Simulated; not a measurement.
# YSi2Rh2, PBE: a self-consistent calculation at fixed positions

Program: an electronic-structure code (development build), plane waves with its own PAW datasets. The cell is strained, with displaced atoms. It was generated, and needn't be a real material.

## Input

Lengths are in Å, energies in eV and positions fractional. Keys for the starting density, mixing and convergence are left out.

```yaml
crystal:
  lattice:
    - [0.050734, 3.970384, -0.039165]
    - [3.999805, 0.050734, 0.050604]
    - [1.963003, 2.058751, -4.875843]
  atoms:
    - { symbol: "Y", position: [0.925513, 0.030483, 0.092402] }
    - { symbol: Si, position: [0.451102, 0.37089, 0.180577] }
    - { symbol: Si, position: [0.660161, 0.586187, 0.787107] }
    - { symbol: Rh, position: [0.749212, 0.19847, 0.546882] }
    - { symbol: Rh, position: [0.231376, 0.714694, 0.549806] }
kpoints:
  mp_grid: { grid: [5, 5, 4], shift: [0.5, 0.0, 0.0] }
magnetization:
  spin_polarized: false
scf:
  occupations: { method: fermi_dirac }
  lower_state_search: "off"
hamiltonian:
  pseudopotentials: { kind: paw }
  xc: pbe
basis:
  ecutwfc: 420
```

## Result

- Free energy: -17926.8462 eV per cell, -3585.3692 eV per atom (its zero depends on the PAW datasets)
- Energy extrapolated to zero smearing: -17926.8043 eV per cell
- Valence electrons: 53
- k-points at the start of the run: 51
- Spin: not polarised

Electrons near each atom are the smooth valence density's integral over a sphere (radii in Å: Y 1.40, Si 1.40, Rh 1.40). The spheres may overlap, only waves up to 11 Å⁻¹ are summed, and the values aren't ionic charges.

| Atom | Electrons |
|---|---|
| Y 1 | 9.25 |
| Si 2 | 4.14 |
| Si 3 | 4.76 |
| Rh 4 | 16.55 |
| Rh 5 | 16.59 |

Long-wave Fourier components of the smooth valence density, as its integral over the cell times exp(-iG·r), in electrons:

| h k l | d, Å | Re | Im |
|---|---|---|---|
| 0 0 1 | 4.880 | -18.6 | 4.26 |
| 0 1 0 | 3.733 | 4.92 | -1.35 |
| 1 0 1 | 3.703 | 2.47 | 0.33 |
| 0 1 1 | 3.667 | 0.22 | -5.23 |
| 1 0 0 | 3.651 | 4.58 | 3.98 |
| 1 1 1 | 2.854 | -13.8 | -2.39 |
| 1 -1 0 | 2.781 | -14.2 | 6.22 |
| 0 1 -1 | 2.556 | 3.69 | 1.23 |
| 1 0 2 | 2.541 | 4.06 | -3.11 |
| 0 1 2 | 2.492 | 2.18 | -4.40 |
| 1 0 -1 | 2.491 | 1.13 | 3.03 |
| 1 1 0 | 2.467 | 20.9 | 6.84 |
| 1 1 2 | 2.459 | 20.0 | -7.85 |
| 1 -1 1 | 2.450 | 19.4 | -8.38 |

This state isn't known to be the ground state.
